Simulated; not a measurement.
# ScO6Rb2K, PBEsol: a self-consistent calculation at fixed positions

Program: an electronic-structure code (development build), plane waves with its own PAW datasets. The cell is a known structure type with other elements put in, at an estimated volume. It was generated, and needn't be a real material.

## Input

Lengths are in Å, energies in eV and positions fractional. Keys for the starting density, mixing and convergence are left out.

```yaml
crystal:
  lattice:
    - [0.0, 4.383394, 4.383394]
    - [4.383394, 0.0, 4.383394]
    - [4.383394, 4.383394, 0.0]
  atoms:
    - { symbol: Sc, position: [0.0, 0.0, 0.0] }
    - { symbol: O, position: [0.78, 0.22, 0.22] }
    - { symbol: O, position: [0.22, 0.78, 0.22] }
    - { symbol: O, position: [0.22, 0.78, 0.78] }
    - { symbol: O, position: [0.78, 0.22, 0.78] }
    - { symbol: O, position: [0.22, 0.22, 0.78] }
    - { symbol: O, position: [0.78, 0.78, 0.22] }
    - { symbol: Rb, position: [0.25, 0.25, 0.25] }
    - { symbol: Rb, position: [0.75, 0.75, 0.75] }
    - { symbol: K, position: [0.5, 0.5, 0.5] }
kpoints:
  mp_grid: { grid: [4, 4, 4], shift: [0.0, 0.0, 0.0] }
magnetization:
  spin_polarized: false
scf:
  occupations: { method: methfessel_paxton, width: 0.0202 }
  lower_state_search: "off"
hamiltonian:
  pseudopotentials: { kind: paw }
  xc: pbesol
basis:
  ecutwfc: 420
```

## Result

- Free energy: -13418.5744 eV per cell, -1341.8574 eV per atom (its zero depends on the PAW datasets)
- Energy extrapolated to zero smearing: -13418.5742 eV per cell
- Valence electrons: 74
- k-points at the start of the run: 8
- Spin: not polarised

Electrons near each atom are the smooth valence density's integral over a sphere (radii in Å: Sc 1.40, O 0.95, Rb 1.40, K 1.40). The spheres may overlap, only waves up to 11 Å⁻¹ are summed, and the values aren't ionic charges.

| Atom | Electrons |
|---|---|
| Sc 1 | 11.34 |
| O 2 | 5.41 |
| O 3 | 5.41 |
| O 4 | 5.41 |
| O 5 | 5.41 |
| O 6 | 5.41 |
| O 7 | 5.41 |
| Rb 8 | 7.46 |
| Rb 9 | 7.46 |
| K 10 | 8.05 |

Long-wave Fourier components of the smooth valence density, as its integral over the cell times exp(-iG·r), in electrons:

| h k l | d, Å | Re | Im |
|---|---|---|---|
| 0 1 0 | 5.061 | 7.74 | 0.00 |
| 1 0 0 | 5.061 | 7.74 | 0.00 |
| 1 1 1 | 5.061 | 7.74 | 0.00 |
| 0 0 1 | 5.061 | 7.74 | 0.00 |
| 0 1 1 | 4.383 | 14.0 | 0.00 |
| 1 0 1 | 4.383 | 14.0 | 0.00 |
| 1 1 0 | 4.383 | 14.0 | 0.00 |
| 1 2 1 | 3.099 | 12.7 | 0.00 |
| 1 -1 0 | 3.099 | 12.7 | 0.00 |
| 2 1 1 | 3.099 | 12.7 | 0.00 |
| 0 1 -1 | 3.099 | 12.7 | 0.00 |
| 1 0 -1 | 3.099 | 12.7 | 0.00 |
| 1 1 2 | 3.099 | 12.7 | 0.00 |
| 0 1 2 | 2.643 | -0.07 | 0.00 |

This state isn't known to be the ground state.
